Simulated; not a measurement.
# Mn2V2As2, PBE: a self-consistent calculation at fixed positions

Program: an electronic-structure code (development build), plane waves with its own PAW datasets. The cell is strained, with displaced atoms. It was generated, and needn't be a real material.

## Input

Lengths are in Å, energies in eV and positions fractional. Keys for the starting density, mixing and convergence are left out.

```yaml
crystal:
  lattice:
    - [3.792909, -0.003993, -3.2e-05]
    - [-0.003993, 3.782917, -0.000435]
    - [-5.6e-05, -0.000757, 6.593267]
  atoms:
    - { symbol: Mn, position: [0.988255, 0.505974, 0.34331] }
    - { symbol: Mn, position: [0.495694, 0.998443, 0.666834] }
    - { symbol: V, position: [0.034601, 0.993112, 0.002798] }
    - { symbol: V, position: [0.522819, 0.486024, 0.001542] }
    - { symbol: As, position: [0.968205, 0.508813, 0.749042] }
    - { symbol: As, position: [0.545492, 0.990445, 0.281017] }
kpoints:
  mp_grid: { grid: [5, 5, 3], shift: [0.0, 0.0, 0.5] }
magnetization:
  spin_polarized: false
scf:
  occupations: { method: fermi_dirac }
  lower_state_search: "off"
hamiltonian:
  pseudopotentials: { kind: paw }
  xc: pbe
basis:
  ecutwfc: 420
```

## Result

- Free energy: -23334.2777 eV per cell, -3889.0463 eV per atom (its zero depends on the PAW datasets)
- Energy extrapolated to zero smearing: -23334.1336 eV per cell
- Valence electrons: 86
- k-points at the start of the run: 38
- Spin: not polarised

Electrons near each atom are the smooth valence density's integral over a sphere (radii in Å: Mn 1.40, V 1.40, As 1.40). The spheres may overlap, only waves up to 11 Å⁻¹ are summed, and the values aren't ionic charges.

| Atom | Electrons |
|---|---|
| Mn 1 | 14.28 |
| Mn 2 | 14.28 |
| V 3 | 12.36 |
| V 4 | 12.39 |
| As 5 | 14.38 |
| As 6 | 14.29 |

Long-wave Fourier components of the smooth valence density, as its integral over the cell times exp(-iG·r), in electrons:

| h k l | d, Å | Re | Im |
|---|---|---|---|
| 0 0 1 | 6.593 | 6.21 | 0.40 |
| 1 0 0 | 3.793 | 0.08 | 5.38 |
| 0 1 0 | 3.783 | 0.03 | 1.45 |
| 0 0 2 | 3.297 | -12.5 | 4.09 |
| 1 0 -1 | 3.288 | -0.55 | -3.23 |
| 1 0 1 | 3.288 | 2.98 | 0.12 |
| 0 1 -1 | 3.281 | -1.68 | 1.58 |
| 0 1 1 | 3.281 | -1.09 | -3.20 |
| 1 -1 0 | 2.681 | -22.1 | -4.22 |
| 1 1 0 | 2.676 | -22.3 | -1.74 |
| 1 0 -2 | 2.488 | 1.95 | -17.5 |
| 1 0 2 | 2.488 | -1.70 | 8.09 |
| 0 1 -2 | 2.486 | 0.09 | 11.4 |
| 0 1 2 | 2.485 | -0.80 | -14.3 |

This state isn't known to be the ground state.
